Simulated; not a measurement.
# Ti4Pd6, a composed functional: a self-consistent calculation at fixed positions

Program: an electronic-structure code (development build), plane waves with its own PAW datasets. The cell matches entry 1522188 of the Crystallography Open Database, at 1.020 times its volume per atom.

## Input

Lengths are in Å, energies in eV and positions fractional. Keys for the starting density, mixing and convergence are left out.

```yaml
crystal:
  lattice:
    - [0.0, 4.671302, 0.0]
    - [7.213336, -2.335651, 0.0]
    - [0.0, 0.0, -4.6411]
  atoms:
    - { symbol: Ti, position: [0.3, 0.2, 0.75] }
    - { symbol: Ti, position: [0.7, 0.8, 0.25] }
    - { symbol: Ti, position: [0.9, 0.2, 0.25] }
    - { symbol: Ti, position: [0.1, 0.8, 0.75] }
    - { symbol: Pd, position: [0.72, 0.0, 0.75] }
    - { symbol: Pd, position: [0.28, 0.0, 0.25] }
    - { symbol: Pd, position: [0.92, 0.4, 0.75] }
    - { symbol: Pd, position: [0.08, 0.6, 0.25] }
    - { symbol: Pd, position: [0.48, 0.4, 0.25] }
    - { symbol: Pd, position: [0.52, 0.6, 0.75] }
kpoints:
  mp_grid: { grid: [4, 3, 4], shift: [0.5, 0.5, 0.5] }
magnetization:
  spin_polarized: false
scf:
  occupations: { method: gaussian, width: 0.1493 }
  lower_state_search: "off"
hamiltonian:
  pseudopotentials: { kind: paw }
  xc: { exchange: { slater: 0.69, rpbe: 0.31 }, correlation: pbesol }
basis:
  ecutwfc: 420
```

## Result

- Free energy: -50983.2640 eV per cell, -5098.3264 eV per atom (its zero depends on the PAW datasets)
- Energy extrapolated to zero smearing: -50983.1975 eV per cell
- Valence electrons: 156
- k-points at the start of the run: 12
- Spin: not polarised

Electrons near each atom are the smooth valence density's integral over a sphere (radii in Å: Ti 1.40, Pd 1.40). The spheres may overlap, only waves up to 11 Å⁻¹ are summed, and the values aren't ionic charges.

| Atom | Electrons |
|---|---|
| Ti 1 | 10.90 |
| Ti 2 | 10.90 |
| Ti 3 | 10.90 |
| Ti 4 | 10.90 |
| Pd 5 | 17.45 |
| Pd 6 | 17.45 |
| Pd 7 | 17.38 |
| Pd 8 | 17.38 |
| Pd 9 | 17.38 |
| Pd 10 | 17.38 |

Long-wave Fourier components of the smooth valence density, as its integral over the cell times exp(-iG·r), in electrons:

| h k l | d, Å | Re | Im |
|---|---|---|---|
| 0 1 0 | 7.213 | -7.17 | 0.00 |
| 1 0 0 | 4.444 | 0.44 | 0.00 |
| 1 -1 0 | 4.444 | 0.45 | 0.00 |
| 0 2 0 | 3.607 | 15.9 | 0.00 |
| 1 1 0 | 3.351 | -0.06 | 0.00 |
| 1 -2 0 | 3.351 | -0.06 | 0.00 |
| 1 0 1 | 3.210 | -15.4 | 0.00 |
| 1 0 -1 | 3.210 | 15.4 | 0.00 |
| 1 -1 1 | 3.210 | -15.4 | 0.00 |
| 1 -1 -1 | 3.210 | 15.4 | 0.00 |
| 1 1 1 | 2.717 | 5.20 | 0.00 |
| 1 1 -1 | 2.717 | -5.20 | 0.00 |
| 1 -2 1 | 2.717 | 5.20 | 0.00 |
| 1 -2 -1 | 2.717 | -5.20 | 0.00 |

This state isn't known to be the ground state.
